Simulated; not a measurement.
# Sn2Na6Zn, r2SCAN: a self-consistent calculation at fixed positions

Program: an electronic-structure code (development build), plane waves with its own PAW datasets. The cell is a crystal's, with a point defect. It was generated, and needn't be a real material.

## Input

Lengths are in Å, energies in eV and positions fractional. Keys for the starting density, mixing and convergence are left out.

```yaml
crystal:
  lattice:
    - [-0.033348, 5.327875, -0.021328]
    - [5.162194, -2.694637, -0.082368]
    - [1.505897, 0.027974, -9.405018]
  atoms:
    - { symbol: Sn, position: [0.148142, 0.29558, 0.743493] }
    - { symbol: Na, position: [0.850352, 0.711023, 0.249505] }
    - { symbol: Zn, position: [0.001016, 0.996211, 0.996335] }
    - { symbol: Na, position: [0.468323, 0.940338, 0.72566] }
    - { symbol: Sn, position: [0.532411, 0.05394, 0.26904] }
    - { symbol: Na, position: [0.300909, 0.589641, 0.071021] }
    - { symbol: Na, position: [0.702854, 0.413642, 0.934791] }
    - { symbol: Na, position: [0.177148, 0.350657, 0.408996] }
    - { symbol: Na, position: [0.828739, 0.666401, 0.592518] }
kpoints:
  mp_grid: { grid: [4, 4, 2], shift: [0.0, 0.0, 0.5] }
magnetization:
  spin_polarized: false
scf:
  occupations: { method: fermi_dirac }
  lower_state_search: "off"
hamiltonian:
  pseudopotentials: { kind: paw }
  xc: r2scan
basis:
  ecutwfc: 500
```

## Result

- Free energy: -24335.2804 eV per cell, -2703.9200 eV per atom (its zero depends on the PAW datasets)
- Energy extrapolated to zero smearing: -24335.2268 eV per cell
- Valence electrons: 94
- k-points at the start of the run: 16
- Spin: not polarised

Electrons near each atom are the smooth valence density's integral over a sphere (radii in Å: Sn 1.40, Na 1.40, Zn 1.40). The spheres may overlap, only waves up to 11 Å⁻¹ are summed, and the values aren't ionic charges.

| Atom | Electrons |
|---|---|
| Sn 1 | 12.27 |
| Na 2 | 8.37 |
| Zn 3 | 11.06 |
| Na 4 | 8.23 |
| Sn 5 | 12.13 |
| Na 6 | 8.24 |
| Na 7 | 8.26 |
| Na 8 | 8.23 |
| Na 9 | 8.19 |

Long-wave Fourier components of the smooth valence density, as its integral over the cell times exp(-iG·r), in electrons:

| h k l | d, Å | Re | Im |
|---|---|---|---|
| 0 0 1 | 9.376 | 9.35 | 0.02 |
| 0 1 0 | 5.066 | 1.54 | -3.53 |
| 0 1 1 | 4.826 | 11.3 | -3.43 |
| 1 -1 0 | 4.742 | 7.10 | 2.78 |
| 1 0 0 | 4.689 | 5.36 | -2.09 |
| 0 0 2 | 4.688 | -10.3 | -0.67 |
| 1 -1 -1 | 4.365 | 6.44 | -6.41 |
| 1 0 1 | 4.351 | 7.18 | 6.13 |
| 0 1 -1 | 4.161 | -4.63 | 3.75 |
| 1 -1 1 | 4.109 | -1.10 | 3.77 |
| 1 0 -1 | 4.053 | -2.59 | -4.37 |
| 0 1 2 | 3.789 | 4.97 | 3.58 |
| 1 0 2 | 3.473 | 14.5 | 1.19 |
| 1 -1 -2 | 3.466 | 14.7 | -1.79 |

This state isn't known to be the ground state.
